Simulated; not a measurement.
# Br2N2Zr2, PBE: a self-consistent calculation at fixed positions

Program: an electronic-structure code (development build), plane waves with its own PAW datasets. The cell is disordered. It was generated, and needn't be a real material.

## Input

Lengths are in Å, energies in eV and positions fractional. Keys for the starting density, mixing and convergence are left out.

```yaml
crystal:
  lattice:
    - [4.992292, -0.119574, 0.8498]
    - [0.679088, 5.700644, 1.191606]
    - [-0.441318, -0.68803, 4.487575]
  atoms:
    - { symbol: Br, position: [0.843629, 0.057316, 0.889416] }
    - { symbol: Br, position: [0.598199, 0.488584, 0.790059] }
    - { symbol: "N", position: [0.212552, 0.292004, 0.796078] }
    - { symbol: "N", position: [0.954402, 0.097738, 0.377655] }
    - { symbol: Zr, position: [0.474573, 0.937076, 0.426549] }
    - { symbol: Zr, position: [0.054106, 0.542977, 0.291815] }
kpoints:
  mp_grid: { grid: [4, 3, 4], shift: [0.0, 0.0, 0.5] }
magnetization:
  spin_polarized: false
scf:
  occupations: { method: fermi_dirac }
  lower_state_search: "off"
hamiltonian:
  pseudopotentials: { kind: paw }
  xc: pbe
basis:
  ecutwfc: 420
```

## Result

- Free energy: -14695.6636 eV per cell, -2449.2773 eV per atom (its zero depends on the PAW datasets)
- Energy extrapolated to zero smearing: -14695.5413 eV per cell
- Valence electrons: 48
- k-points at the start of the run: 24
- Spin: not polarised

Electrons near each atom are the smooth valence density's integral over a sphere (radii in Å: Br 1.40, N 1.02, Zr 1.40). The spheres may overlap, only waves up to 11 Å⁻¹ are summed, and the values aren't ionic charges.

| Atom | Electrons |
|---|---|
| Br 1 | 6.04 |
| Br 2 | 6.00 |
| N 3 | 4.38 |
| N 4 | 4.43 |
| Zr 5 | 9.64 |
| Zr 6 | 9.61 |

Long-wave Fourier components of the smooth valence density, as its integral over the cell times exp(-iG·r), in electrons:

| h k l | d, Å | Re | Im |
|---|---|---|---|
| 0 1 0 | 5.814 | 1.80 | -3.11 |
| 1 0 0 | 5.014 | 3.53 | -0.27 |
| 0 0 1 | 4.547 | -6.80 | -3.15 |
| 1 1 0 | 4.051 | -5.99 | -0.65 |
| 0 1 1 | 3.641 | 1.40 | -4.39 |
| 1 -1 0 | 3.586 | -4.21 | 8.24 |
| 0 1 -1 | 3.525 | -10.8 | -2.55 |
| 1 0 1 | 3.489 | 0.43 | -3.89 |
| 1 0 -1 | 3.259 | 4.53 | 8.34 |
| 1 1 1 | 3.150 | 6.47 | 9.31 |
| 1 1 -1 | 2.913 | 3.25 | -1.28 |
| 0 2 0 | 2.907 | 11.6 | -1.64 |
| 1 -1 1 | 2.855 | 7.85 | 10.1 |
| 1 -1 -1 | 2.777 | 5.10 | -12.0 |

This state isn't known to be the ground state.
